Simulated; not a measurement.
# AgCe, PBE: a self-consistent calculation at fixed positions

Program: an electronic-structure code (development build), plane waves with its own PAW datasets. The cell is a slab in vacuum. It was generated, and needn't be a real material.

## Input

Lengths are in Å, energies in eV and positions fractional. Keys for the starting density, mixing and convergence are left out.

```yaml
crystal:
  lattice:
    - [3.848878, 0.0, 0.0]
    - [0.113245, 3.76449, 0.0]
    - [0.0, 0.0, 15.381319]
  atoms:
    - { symbol: Ag, position: [0.003376, 0.019225, 0.183453] }
    - { symbol: Ce, position: [0.486037, 0.500538, 0.069469] }
kpoints:
  mp_grid: { grid: [5, 5, 1], shift: [0.0, 0.0, 0.0] }
magnetization:
  spin_polarized: false
scf:
  occupations: { method: fermi_dirac }
  lower_state_search: "off"
hamiltonian:
  pseudopotentials: { kind: paw }
  xc: pbe
basis:
  ecutwfc: 420
```

## Result

- Free energy: -14164.3978 eV per cell, -7082.1989 eV per atom (its zero depends on the PAW datasets)
- Energy extrapolated to zero smearing: -14164.1876 eV per cell
- Valence electrons: 31
- k-points at the start of the run: 13
- Spin: not polarised

Electrons near each atom are the smooth valence density's integral over a sphere (radii in Å: Ag 1.40, Ce 1.40). The spheres may overlap, only waves up to 11 Å⁻¹ are summed, and the values aren't ionic charges.

| Atom | Electrons |
|---|---|
| Ag 1 | 17.97 |
| Ce 2 | 9.27 |

Long-wave Fourier components of the smooth valence density, as its integral over the cell times exp(-iG·r), in electrons:

| h k l | d, Å | Re | Im |
|---|---|---|---|
| 0 0 1 | 15.381 | 18.0 | -22.0 |
| 0 0 2 | 7.691 | -5.43 | -21.0 |
| 0 0 3 | 5.127 | -13.4 | -3.07 |
| 1 0 0 | 3.847 | 8.42 | -0.86 |
| 0 0 4 | 3.845 | -2.75 | 8.10 |
| 0 1 0 | 3.764 | 8.32 | -1.73 |
| 1 0 1 | 3.732 | -0.07 | -11.2 |
| 1 0 -1 | 3.732 | 0.96 | 9.95 |
| 0 1 1 | 3.657 | -1.09 | -11.1 |
| 0 1 -1 | 3.657 | 2.05 | 9.71 |
| 1 0 2 | 3.441 | -13.3 | -6.10 |
| 1 0 -2 | 3.441 | -12.1 | 5.89 |
| 0 1 2 | 3.381 | -13.7 | -4.80 |
| 0 1 -2 | 3.381 | -11.2 | 7.03 |

This state isn't known to be the ground state.
